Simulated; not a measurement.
# S, a composed functional: a self-consistent calculation at fixed positions

Program: an electronic-structure code (development build), plane waves with its own PAW datasets. The system is an isolated atom, molecule or cluster in a periodic box.

## Input

Lengths are in Å, energies in eV and positions fractional. Keys for the starting density, mixing and convergence are left out.

```yaml
crystal:
  lattice:
    - [8.766014, 0.0, 0.0]
    - [0.0, 10.729197, 0.0]
    - [0.0, 0.0, 10.967924]
  atoms:
    - { symbol: S, position: [0.699063, 0.328346, 0.202369] }
kpoints:
  mp_grid: { grid: [1, 1, 1], shift: [0.0, 0.0, 0.0] }
magnetization:
  spin_polarized: false
scf:
  occupations: { method: fermi_dirac, width: 0.057 }
  lower_state_search: "off"
hamiltonian:
  pseudopotentials: { kind: paw }
  xc: { exchange: rpw86, correlation: none }
basis:
  ecutwfc: 420
```

## Result

- Free energy: -896.6138 eV per cell, -896.6138 eV per atom (its zero depends on the PAW datasets)
- Energy extrapolated to zero smearing: -896.5050 eV per cell
- Valence electrons: 6
- k-points at the start of the run: 1
- Spin: not polarised

Electrons near each atom are the smooth valence density's integral over a sphere (radii in Å: S 1.32). The spheres may overlap, only waves up to 11 Å⁻¹ are summed, and the values aren't ionic charges.

| Atom | Electrons |
|---|---|
| S 1 | 4.64 |

Long-wave Fourier components of the smooth valence density, as its integral over the cell times exp(-iG·r), in electrons:

| h k l | d, Å | Re | Im |
|---|---|---|---|
| 0 0 1 | 10.968 | 1.65 | -5.34 |
| 0 1 0 | 10.729 | -2.63 | -4.91 |
| 1 0 0 | 8.766 | -1.69 | 5.09 |
| 0 1 1 | 7.670 | -5.09 | 0.99 |
| 0 1 -1 | 7.670 | 3.65 | -3.69 |
| 1 0 1 | 6.848 | 4.07 | 2.90 |
| 1 0 -1 | 6.848 | -5.00 | -0.10 |
| 1 1 0 | 6.788 | 4.91 | -0.85 |
| 1 -1 0 | 6.788 | -3.43 | -3.62 |
| 1 1 1 | 5.772 | 0.59 | -4.62 |
| 1 1 -1 | 5.772 | 2.11 | 4.15 |
| 1 -1 1 | 5.772 | -4.17 | 2.06 |
| 1 -1 -1 | 5.772 | 2.29 | -4.06 |
| 0 0 2 | 5.484 | -3.74 | -2.55 |

This state isn't known to be the ground state.
